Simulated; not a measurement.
# Cu3N, PBE +U: a self-consistent calculation at fixed positions

Program: an electronic-structure code (development build), plane waves with its own PAW datasets. The cell matches entry 1010167 of the Crystallography Open Database, at 1.002 times its volume per atom.

## Input

Lengths are in Å, energies in eV and positions fractional. Keys for the starting density, mixing and convergence are left out.

```yaml
crystal:
  lattice:
    - [3.80995575, 0.0, 0.0]
    - [0.0, 3.80995575, 0.0]
    - [0.0, 0.0, 3.80995575]
  atoms:
    - { symbol: Cu, position: [0.5, 0.0, 0.0] }
    - { symbol: Cu, position: [0.0, 0.5, 0.0] }
    - { symbol: Cu, position: [0.0, 0.0, 0.5] }
    - { symbol: "N", position: [0.0, 0.0, 0.0] }
kpoints:
  mp_grid: { grid: [5, 5, 5], shift: [0.0, 0.0, 0.0] }
magnetization:
  spin_polarized: true
scf:
  occupations: { method: fermi_dirac }
hamiltonian:
  pseudopotentials: { kind: paw }
  xc: pbe
  hubbard:
    projectors: all-electron-ortho-atomic
    sites: [{ species: Cu, l: d, u_eff: 1.24 }]
basis:
  ecutwfc: 420
```

## Result

- Free energy: -20257.8577 eV per cell, -5064.4644 eV per atom (its zero depends on the PAW datasets)
- Energy extrapolated to zero smearing: -20257.8576 eV per cell
- Valence electrons: 62
- k-points at the start of the run: 10
- Spin: collinear, with every site's spin moment under 0.01 μB

Electrons near each atom are the smooth valence density's integral over a sphere (radii in Å: Cu 1.40, N 1.02). The spheres may overlap, only waves up to 11 Å⁻¹ are summed, and the values aren't ionic charges.

| Atom | Electrons |
|---|---|
| Cu 1 | 19.08 |
| Cu 2 | 19.08 |
| Cu 3 | 19.08 |
| N 4 | 5.10 |

Long-wave Fourier components of the smooth valence density, as its integral over the cell times exp(-iG·r), in electrons:

| h k l | d, Å | Re | Im |
|---|---|---|---|
| 0 0 1 | 3.810 | 19.8 | 0.00 |
| 0 1 0 | 3.810 | 19.8 | 0.00 |
| 1 0 0 | 3.810 | 19.8 | 0.00 |
| 0 1 1 | 2.694 | -10.7 | 0.00 |
| 0 1 -1 | 2.694 | -10.7 | 0.00 |
| 1 0 1 | 2.694 | -10.7 | 0.00 |
| 1 0 -1 | 2.694 | -10.7 | 0.00 |
| 1 1 0 | 2.694 | -10.7 | 0.00 |
| 1 -1 0 | 2.694 | -10.7 | 0.00 |
| 1 1 1 | 2.200 | -34.3 | 0.00 |
| 1 1 -1 | 2.200 | -34.3 | 0.00 |
| 1 -1 1 | 2.200 | -34.3 | 0.00 |
| 1 -1 -1 | 2.200 | -34.3 | 0.00 |
| 0 0 2 | 1.905 | 34.7 | 0.00 |

This state isn't known to be the ground state.
